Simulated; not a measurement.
# NdAgGa3, PBE: a self-consistent calculation at fixed positions

Program: an electronic-structure code (development build), plane waves with its own PAW datasets. The cell is a known structure type with other elements put in, then strained and with its atoms displaced. It was generated, and needn't be a real material.

## Input

Lengths are in Å, energies in eV and positions fractional. Keys for the starting density, mixing and convergence are left out.

```yaml
crystal:
  lattice:
    - [0.002627, 4.353133, 0.014017]
    - [4.307363, 0.002627, 0.030618]
    - [2.11705, 2.160508, -5.292353]
  atoms:
    - { symbol: Nd, position: [0.101411, 0.096947, 0.768591] }
    - { symbol: Ag, position: [0.433559, 0.512225, 0.995535] }
    - { symbol: Ga, position: [0.837136, 0.352768, 0.253551] }
    - { symbol: Ga, position: [0.369155, 0.839693, 0.22773] }
    - { symbol: Ga, position: [0.755019, 0.725849, 0.523187] }
kpoints:
  mp_grid: { grid: [5, 5, 4], shift: [0.5, 0.0, 0.5] }
magnetization:
  spin_polarized: false
scf:
  occupations: { method: fermi_dirac }
  lower_state_search: "off"
hamiltonian:
  pseudopotentials: { kind: paw }
  xc: pbe
basis:
  ecutwfc: 420
```

## Result

- Free energy: -26270.5594 eV per cell, -5254.1119 eV per atom (its zero depends on the PAW datasets)
- Energy extrapolated to zero smearing: -26270.2273 eV per cell
- Valence electrons: 72
- k-points at the start of the run: 50
- Spin: not polarised

Electrons near each atom are the smooth valence density's integral over a sphere (radii in Å: Nd 1.40, Ag 1.40, Ga 1.40). The spheres may overlap, only waves up to 11 Å⁻¹ are summed, and the values aren't ionic charges.

| Atom | Electrons |
|---|---|
| Nd 1 | 11.48 |
| Ag 2 | 18.44 |
| Ga 3 | 12.15 |
| Ga 4 | 12.23 |
| Ga 5 | 12.19 |

Long-wave Fourier components of the smooth valence density, as its integral over the cell times exp(-iG·r), in electrons:

| h k l | d, Å | Re | Im |
|---|---|---|---|
| 0 0 1 | 5.314 | 7.82 | -9.93 |
| 1 0 0 | 4.037 | -7.93 | 0.39 |
| 1 0 1 | 4.019 | -9.08 | -9.99 |
| 0 1 0 | 4.012 | -9.96 | 6.92 |
| 0 1 1 | 3.972 | -7.70 | -0.98 |
| 1 1 1 | 3.063 | 10.5 | -1.05 |
| 1 -1 0 | 3.060 | 8.69 | 5.00 |
| 1 0 -1 | 2.756 | -14.8 | -20.5 |
| 0 1 -1 | 2.755 | -11.5 | -11.6 |
| 1 0 2 | 2.739 | -12.3 | 7.79 |
| 0 1 2 | 2.717 | -11.2 | 11.4 |
| 1 1 0 | 2.671 | 9.45 | -18.5 |
| 1 -1 1 | 2.658 | 2.41 | 30.8 |
| 0 0 2 | 2.657 | -2.36 | -2.48 |

This state isn't known to be the ground state.
